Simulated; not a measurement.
# PdTb, a composed functional: a self-consistent calculation at fixed positions

Program: an electronic-structure code (development build), plane waves with its own PAW datasets. The cell is a known structure type with other elements put in, at an estimated volume. It was generated, and needn't be a real material.

## Input

Lengths are in Å, energies in eV and positions fractional. Keys for the starting density, mixing and convergence are left out.

```yaml
crystal:
  lattice:
    - [3.421377, 0.0, 0.0]
    - [0.0, 3.421377, 0.0]
    - [0.0, 0.0, 3.421377]
  atoms:
    - { symbol: Pd, position: [0.5, 0.5, 0.5] }
    - { symbol: Tb, position: [0.0, 0.0, 0.0] }
kpoints:
  mp_grid: { grid: [5, 5, 5], shift: [0.0, 0.0, 0.0] }
magnetization:
  spin_polarized: false
scf:
  occupations: { method: cold, width: 0.0627 }
hamiltonian:
  pseudopotentials: { kind: paw }
  xc: { exchange: r2scan, correlation: pbe }
basis:
  ecutwfc: 500
```

## Result

- Free energy: -16936.7246 eV per cell, -8468.3623 eV per atom (its zero depends on the PAW datasets)
- Energy extrapolated to zero smearing: -16936.7223 eV per cell
- Valence electrons: 37
- k-points at the start of the run: 63 (the crystal's symmetry wasn't imposed)
- Spin: not polarised

Electrons near each atom are the smooth valence density's integral over a sphere (radii in Å: Pd 1.40, Tb 1.40). The spheres may overlap, only waves up to 11 Å⁻¹ are summed, and the values aren't ionic charges.

| Atom | Electrons |
|---|---|
| Pd 1 | 17.42 |
| Tb 2 | 16.92 |

Long-wave Fourier components of the smooth valence density, as the integral over the cell of the density times exp(-iG·r), in electrons:

| h k l | d, Å | Re | Im |
|---|---|---|---|
| 0 0 1 | 3.421 | -0.18 | 0.00 |
| 0 1 0 | 3.421 | -0.18 | 0.00 |
| 1 0 0 | 3.421 | -0.18 | 0.00 |
| 0 1 1 | 2.419 | 19.1 | 0.00 |
| 0 1 -1 | 2.419 | 19.1 | 0.00 |
| 1 0 1 | 2.419 | 19.1 | 0.00 |
| 1 0 -1 | 2.419 | 19.1 | 0.00 |
| 1 1 0 | 2.419 | 19.1 | 0.00 |
| 1 -1 0 | 2.419 | 19.1 | 0.00 |
| 1 1 1 | 1.975 | 0.40 | 0.00 |
| 1 1 -1 | 1.975 | 0.40 | 0.00 |
| 1 -1 1 | 1.975 | 0.40 | 0.00 |
| 1 -1 -1 | 1.975 | 0.40 | 0.00 |
| 0 0 2 | 1.711 | 11.6 | 0.00 |

This state isn't known to be the ground state. Spin polarisation was switched off, and a magnetic state may lie much lower.
